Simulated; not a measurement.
# Au4Sr2S6, PBE: a self-consistent calculation at fixed positions

Program: an electronic-structure code (development build), plane waves with its own PAW datasets. The cell is a known structure type with other elements put in, then strained and with its atoms displaced. It was generated, and needn't be a real material.

## Input

Lengths are in Å, energies in eV and positions fractional. Keys for the starting density, mixing and convergence are left out.

```yaml
crystal:
  lattice:
    - [7.759755, -0.09404, -0.078948]
    - [-0.044729, 3.408052, 0.061078]
    - [-1.412209, 0.181159, 10.001621]
  atoms:
    - { symbol: Au, position: [0.06482, 0.265914, 0.659298] }
    - { symbol: Au, position: [0.930833, 0.734515, 0.345081] }
    - { symbol: Au, position: [0.752958, 0.25269, 0.00637] }
    - { symbol: Au, position: [0.253549, 0.745356, 0.004069] }
    - { symbol: Sr, position: [0.411002, 0.254566, 0.332863] }
    - { symbol: Sr, position: [0.579459, 0.754515, 0.65979] }
    - { symbol: S, position: [0.13709, 0.24502, 0.18958] }
    - { symbol: S, position: [0.862424, 0.742646, 0.808159] }
    - { symbol: S, position: [0.452785, 0.243837, 0.780333] }
    - { symbol: S, position: [0.542872, 0.750371, 0.211236] }
    - { symbol: S, position: [0.691398, 0.24523, 0.515557] }
    - { symbol: S, position: [0.304969, 0.750836, 0.482585] }
kpoints:
  mp_grid: { grid: [3, 5, 2], shift: [0.0, 0.0, 0.0] }
magnetization:
  spin_polarized: false
scf:
  occupations: { method: fermi_dirac }
  lower_state_search: "off"
hamiltonian:
  pseudopotentials: { kind: paw }
  xc: pbe
basis:
  ecutwfc: 420
```

## Result

- Free energy: -65089.3211 eV per cell, -5424.1101 eV per atom (its zero depends on the PAW datasets)
- Energy extrapolated to zero smearing: -65089.1367 eV per cell
- Valence electrons: 132
- k-points at the start of the run: 16
- Spin: not polarised

Electrons near each atom are the smooth valence density's integral over a sphere (radii in Å: Au 1.40, Sr 1.40, S 1.32). The spheres may overlap, only waves up to 11 Å⁻¹ are summed, and the values aren't ionic charges.

| Atom | Electrons |
|---|---|
| Au 1 | 17.47 |
| Au 2 | 17.47 |
| Au 3 | 17.47 |
| Au 4 | 17.49 |
| Sr 5 | 8.84 |
| Sr 6 | 8.85 |
| S 7 | 5.16 |
| S 8 | 5.10 |
| S 9 | 5.31 |
| S 10 | 5.31 |
| S 11 | 5.36 |
| S 12 | 5.37 |

Long-wave Fourier components of the smooth valence density, as its integral over the cell times exp(-iG·r), in electrons:

| h k l | d, Å | Re | Im |
|---|---|---|---|
| 0 0 1 | 9.982 | 2.08 | -1.10 |
| 1 0 0 | 7.671 | 9.86 | -0.18 |
| 1 0 -1 | 6.575 | -5.28 | -0.63 |
| 1 0 1 | 5.686 | -6.30 | 0.04 |
| 0 0 2 | 4.991 | 6.44 | -2.46 |
| 1 0 -2 | 4.502 | 1.53 | -0.23 |
| 1 0 2 | 3.924 | -11.0 | 1.42 |
| 2 0 0 | 3.836 | -3.70 | 2.05 |
| 2 0 -1 | 3.774 | -50.7 | -1.29 |
| 2 0 1 | 3.414 | -16.8 | 2.41 |
| 0 1 0 | 3.406 | -2.96 | -0.02 |
| 0 0 3 | 3.327 | 45.8 | -3.32 |
| 2 0 -2 | 3.288 | -11.1 | 0.03 |
| 0 1 1 | 3.257 | 13.4 | -0.27 |

This state isn't known to be the ground state.
